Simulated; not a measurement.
# SbClS3Cu3, PBEsol with spin-orbit coupling: a self-consistent calculation at fixed positions

Program: an electronic-structure code (development build), plane waves with its own PAW datasets. The cell is a known structure type with other elements put in, then strained and with its atoms displaced. It was generated, and needn't be a real material.

## Input

Lengths are in Å, energies in eV and positions fractional. Keys for the starting density, mixing and convergence are left out.

```yaml
crystal:
  lattice:
    - [3.759326, 2.179921, 3.314041]
    - [-3.581128, 1.927143, 3.2798]
    - [-0.129814, -4.52892, 3.555478]
  atoms:
    - { symbol: Sb, position: [0.245106, 0.23727, 0.263272] }
    - { symbol: Cl, position: [0.582797, 0.555427, 0.574508] }
    - { symbol: S, position: [0.969607, 0.461705, 0.977238] }
    - { symbol: S, position: [0.983813, 0.983643, 0.46702] }
    - { symbol: S, position: [0.461609, 0.976504, 0.973938] }
    - { symbol: Cu, position: [0.773137, 0.19406, 0.777285], spin: 1, spin_axis: [-0.02254, -0.78637, 0.61735] }
    - { symbol: Cu, position: [0.769123, 0.773943, 0.183442], spin: 1, spin_axis: [-0.02254, -0.78637, 0.61735] }
    - { symbol: Cu, position: [0.191914, 0.770679, 0.764572], spin: 1, spin_axis: [-0.02254, -0.78637, 0.61735] }
kpoints:
  mp_grid: { grid: [4, 4, 3], shift: [0.5, 0.5, 0.5] }
magnetization:
  noncollinear: true
  spin_orbit: true
scf:
  occupations: { method: gaussian, width: 0.02 }
hamiltonian:
  pseudopotentials: { kind: paw_fr }
  xc: pbesol
total_charge: 1
basis:
  ecutwfc: 420
```

## Result

- Free energy: -29902.1761 eV per cell, -3737.7720 eV per atom (its zero depends on the PAW datasets)
- Energy extrapolated to zero smearing: -29902.1755 eV per cell
- Valence electrons: 96
- k-points at the start of the run: 48
- Spin: spinor wavefunctions, with every site's spin moment under 0.01 μB

Electrons near each atom are the smooth valence density's integral over a sphere (radii in Å: Sb 1.40, Cl 1.28, S 1.32, Cu 1.40). The spheres may overlap, only waves up to 11 Å⁻¹ are summed, and the values aren't ionic charges.

| Atom | Electrons |
|---|---|
| Sb 1 | 13.16 |
| Cl 2 | 6.12 |
| S 3 | 5.35 |
| S 4 | 5.48 |
| S 5 | 5.32 |
| Cu 6 | 18.57 |
| Cu 7 | 18.41 |
| Cu 8 | 18.52 |

Long-wave Fourier components of the smooth valence density, as its integral over the cell times exp(-iG·r), in electrons:

| h k l | d, Å | Re | Im |
|---|---|---|---|
| 0 0 1 | 5.718 | 10.2 | 9.24 |
| 1 0 0 | 5.452 | 10.8 | 8.90 |
| 0 1 0 | 5.184 | 10.9 | 7.76 |
| 0 1 1 | 4.072 | 4.74 | 5.90 |
| 1 0 1 | 4.025 | 4.11 | 9.37 |
| 1 0 -1 | 3.871 | -0.67 | 2.79 |
| 1 1 0 | 3.858 | 5.30 | 4.47 |
| 1 -1 0 | 3.664 | -0.80 | -0.92 |
| 0 1 -1 | 3.645 | -0.15 | 2.16 |
| 1 1 1 | 3.375 | -14.2 | 54.3 |
| 1 -1 -1 | 3.160 | -10.1 | 49.5 |
| 1 1 -1 | 3.046 | -8.55 | -47.2 |
| 1 -1 1 | 3.015 | -8.58 | -45.9 |
| 0 0 2 | 2.859 | -36.5 | -1.99 |

This state isn't known to be the ground state.
